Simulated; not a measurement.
# C2Cl2O2H2, PBE: a self-consistent calculation at fixed positions

Program: an electronic-structure code (development build), plane waves with its own PAW datasets. The cell is disordered. It was generated, and needn't be a real material.

## Input

Lengths are in Å, energies in eV and positions fractional. Keys for the starting density, mixing and convergence are left out.

```yaml
crystal:
  lattice:
    - [5.10374, 0.154509, -0.097484]
    - [-0.492442, 4.998352, 0.852768]
    - [-0.099051, 0.293998, 3.512027]
  atoms:
    - { symbol: C, position: [0.340462, 0.846094, 0.809177] }
    - { symbol: C, position: [0.063874, 0.860172, 0.277831] }
    - { symbol: Cl, position: [0.706616, 0.602221, 0.660973] }
    - { symbol: Cl, position: [0.472592, 0.202741, 0.21524] }
    - { symbol: O, position: [0.257929, 0.490071, 0.541519] }
    - { symbol: O, position: [0.996935, 0.260233, 0.954186] }
    - { symbol: H, position: [0.947756, 0.499262, 0.246695] }
    - { symbol: H, position: [0.083806, 0.167525, 0.502874] }
kpoints:
  mp_grid: { grid: [4, 4, 5], shift: [0.0, 0.0, 0.5] }
magnetization:
  spin_polarized: false
scf:
  occupations: { method: fermi_dirac }
  lower_state_search: "off"
hamiltonian:
  pseudopotentials: { kind: paw }
  xc: pbe
basis:
  ecutwfc: 420
```

## Result

- Free energy: -3806.3243 eV per cell, -475.7905 eV per atom (its zero depends on the PAW datasets)
- Energy extrapolated to zero smearing: -3806.2444 eV per cell
- Valence electrons: 36
- k-points at the start of the run: 42
- Spin: not polarised

Electrons near each atom are the smooth valence density's integral over a sphere (radii in Å: C 1.06, Cl 1.28, O 0.95, H 0.66). The spheres may overlap, only waves up to 11 Å⁻¹ are summed, and the values aren't ionic charges.

| Atom | Electrons |
|---|---|
| C 1 | 2.94 |
| C 2 | 3.02 |
| Cl 3 | 6.02 |
| Cl 4 | 6.02 |
| O 5 | 5.28 |
| O 6 | 5.29 |
| H 7 | 0.39 |
| H 8 | 0.39 |

Long-wave Fourier components of the smooth valence density, as its integral over the cell times exp(-iG·r), in electrons:

| h k l | d, Å | Re | Im |
|---|---|---|---|
| 1 0 0 | 5.093 | 0.88 | -4.95 |
| 0 1 0 | 4.922 | -4.94 | -3.28 |
| 1 -1 0 | 3.652 | 1.13 | 0.28 |
| 1 1 0 | 3.436 | -1.02 | -1.93 |
| 0 0 1 | 3.411 | -1.33 | 1.27 |
| 0 1 1 | 3.202 | 1.77 | -9.60 |
| 1 0 -1 | 2.871 | 4.12 | 1.81 |
| 1 0 1 | 2.798 | 1.76 | 2.38 |
| 1 -1 -1 | 2.795 | 2.13 | -0.20 |
| 1 1 1 | 2.634 | 6.90 | -6.07 |
| 2 0 0 | 2.546 | 1.21 | 0.18 |
| 0 1 -1 | 2.525 | 7.12 | -0.88 |
| 0 2 0 | 2.461 | -2.01 | -0.05 |
| 2 -1 0 | 2.320 | 4.40 | 6.48 |

This state isn't known to be the ground state.
